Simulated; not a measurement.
# Mg2Mo2N4, PBE: a self-consistent calculation at fixed positions

Program: an electronic-structure code (development build), plane waves with its own PAW datasets. The cell matches entry 7208132 of the Crystallography Open Database, at 0.996 times its volume per atom.

## Input

Lengths are in Å, energies in eV and positions fractional. Keys for the starting density, mixing and convergence are left out.

```yaml
crystal:
  lattice:
    - [2.906766, 0.0, 0.0]
    - [-1.453378, 2.517338, 0.0]
    - [0.0, 0.0, 10.535632]
  atoms:
    - { symbol: Mg, position: [0.0, 0.0, 0.0] }
    - { symbol: Mg, position: [0.0, 0.0, 0.5] }
    - { symbol: Mo, position: [0.33333, 0.66667, 0.75] }
    - { symbol: Mo, position: [0.66666, 0.33333, 0.25] }
    - { symbol: "N", position: [0.33333, 0.66667, 0.1384] }
    - { symbol: "N", position: [0.66666, 0.33333, 0.6384] }
    - { symbol: "N", position: [0.33333, 0.66667, 0.3616] }
    - { symbol: "N", position: [0.66667, 0.33334, 0.8616] }
kpoints:
  mp_grid: { grid: [7, 7, 2], shift: [0.0, 0.0, 0.5] }
magnetization:
  spin_polarized: false
scf:
  occupations: { method: gaussian, width: 0.2943 }
  lower_state_search: "off"
hamiltonian:
  pseudopotentials: { kind: paw }
  xc: pbe
total_charge: -1
basis:
  ecutwfc: 420
```

## Result

- Free energy: -15283.8307 eV per cell, -1910.4788 eV per atom (its zero depends on the PAW datasets)
- Energy extrapolated to zero smearing: -15283.7736 eV per cell
- Valence electrons: 69
- k-points at the start of the run: 8
- Spin: not polarised

Electrons near each atom are the smooth valence density's integral over a sphere (radii in Å: Mg 1.40, Mo 1.40, N 1.02). The spheres may overlap, only waves up to 11 Å⁻¹ are summed, and the values aren't ionic charges.

| Atom | Electrons |
|---|---|
| Mg 1 | 9.63 |
| Mg 2 | 9.63 |
| Mo 3 | 13.78 |
| Mo 4 | 13.78 |
| N 5 | 5.18 |
| N 6 | 5.18 |
| N 7 | 5.18 |
| N 8 | 5.18 |

Long-wave Fourier components of the smooth valence density, as its integral over the cell times exp(-iG·r), in electrons:

| h k l | d, Å | Re | Im |
|---|---|---|---|
| 0 0 2 | 5.268 | -8.26 | 0.00 |
| 0 0 4 | 2.634 | 15.1 | 0.00 |
| 0 1 0 | 2.517 | 0.87 | 0.00 |
| 1 0 0 | 2.517 | 0.87 | 0.00 |
| 1 -1 0 | 2.517 | 0.87 | 0.00 |
| 0 1 1 | 2.448 | -3.02 | 0.00 |
| 0 1 -1 | 2.448 | 3.02 | 0.00 |
| 1 0 1 | 2.448 | 3.02 | 0.00 |
| 1 0 -1 | 2.448 | -3.02 | 0.00 |
| 1 -1 1 | 2.448 | -3.02 | 0.00 |
| 1 -1 -1 | 2.448 | 3.02 | 0.00 |
| 0 1 2 | 2.271 | 18.6 | 0.00 |
| 0 1 -2 | 2.271 | 18.6 | 0.00 |
| 1 0 2 | 2.271 | 18.6 | 0.00 |

This state isn't known to be the ground state.
